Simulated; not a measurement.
# S6Se2Pt, r2SCAN: a self-consistent calculation at fixed positions

Program: an electronic-structure code (development build), plane waves with its own PAW datasets. The cell is a known structure type with other elements put in, at an estimated volume. It was generated, and needn't be a real material.

## Input

Lengths are in Å, energies in eV and positions fractional. Keys for the starting density, mixing and convergence are left out.

```yaml
crystal:
  lattice:
    - [4.234254, 0.0, 0.0]
    - [-0.513045, 6.637288, 0.0]
    - [-1.130855, -2.044635, 7.627063]
  atoms:
    - { symbol: S, position: [0.4047, 0.0107, 0.2812] }
    - { symbol: S, position: [0.5953, 0.9893, 0.7188] }
    - { symbol: S, position: [0.2453, 0.306, 0.0546] }
    - { symbol: S, position: [0.7547, 0.694, 0.9454] }
    - { symbol: Se, position: [0.1853, 0.2605, 0.2818] }
    - { symbol: Se, position: [0.8147, 0.7395, 0.7182] }
    - { symbol: Pt, position: [0.5, 0.5, 0.5] }
    - { symbol: S, position: [0.1953, 0.3581, 0.6589] }
    - { symbol: S, position: [0.8047, 0.6419, 0.3411] }
kpoints:
  mp_grid: { grid: [4, 3, 3], shift: [0.5, 0.0, 0.5] }
magnetization:
  spin_polarized: false
scf:
  occupations: { method: fermi_dirac }
  lower_state_search: "off"
hamiltonian:
  pseudopotentials: { kind: paw }
  xc: r2scan
basis:
  ecutwfc: 500
```

## Result

- Free energy: -28920.0644 eV per cell, -3213.3405 eV per atom (its zero depends on the PAW datasets)
- Energy extrapolated to zero smearing: -28919.9284 eV per cell
- Valence electrons: 86
- k-points at the start of the run: 18
- Spin: not polarised

Electrons near each atom are the smooth valence density's integral over a sphere (radii in Å: S 1.32, Se 1.40, Pt 1.40). The spheres may overlap, only waves up to 11 Å⁻¹ are summed, and the values aren't ionic charges.

| Atom | Electrons |
|---|---|
| S 1 | 5.44 |
| S 2 | 5.44 |
| S 3 | 5.45 |
| S 4 | 5.45 |
| Se 5 | 16.05 |
| Se 6 | 16.05 |
| Pt 7 | 17.55 |
| S 8 | 5.20 |
| S 9 | 5.20 |

Long-wave Fourier components of the smooth valence density, as its integral over the cell times exp(-iG·r), in electrons:

| h k l | d, Å | Re | Im |
|---|---|---|---|
| 0 0 1 | 7.627 | -20.2 | 0.00 |
| 0 1 0 | 6.411 | -17.5 | 0.00 |
| 0 1 -1 | 5.686 | 38.8 | 0.00 |
| 0 1 1 | 4.381 | -10.3 | 0.00 |
| 1 0 0 | 4.163 | -7.10 | 0.00 |
| 1 0 -1 | 3.940 | 34.4 | 0.00 |
| 0 0 2 | 3.813 | -13.4 | 0.00 |
| 0 1 -2 | 3.729 | -18.2 | 0.00 |
| 1 -1 0 | 3.693 | 38.4 | 0.00 |
| 1 0 1 | 3.423 | -11.3 | 0.00 |
| 1 1 -1 | 3.392 | 2.59 | 0.00 |
| 1 -1 1 | 3.326 | -8.53 | 0.00 |
| 1 -1 -1 | 3.322 | -14.3 | 0.00 |
| 1 1 0 | 3.319 | -26.1 | 0.00 |

This state isn't known to be the ground state.
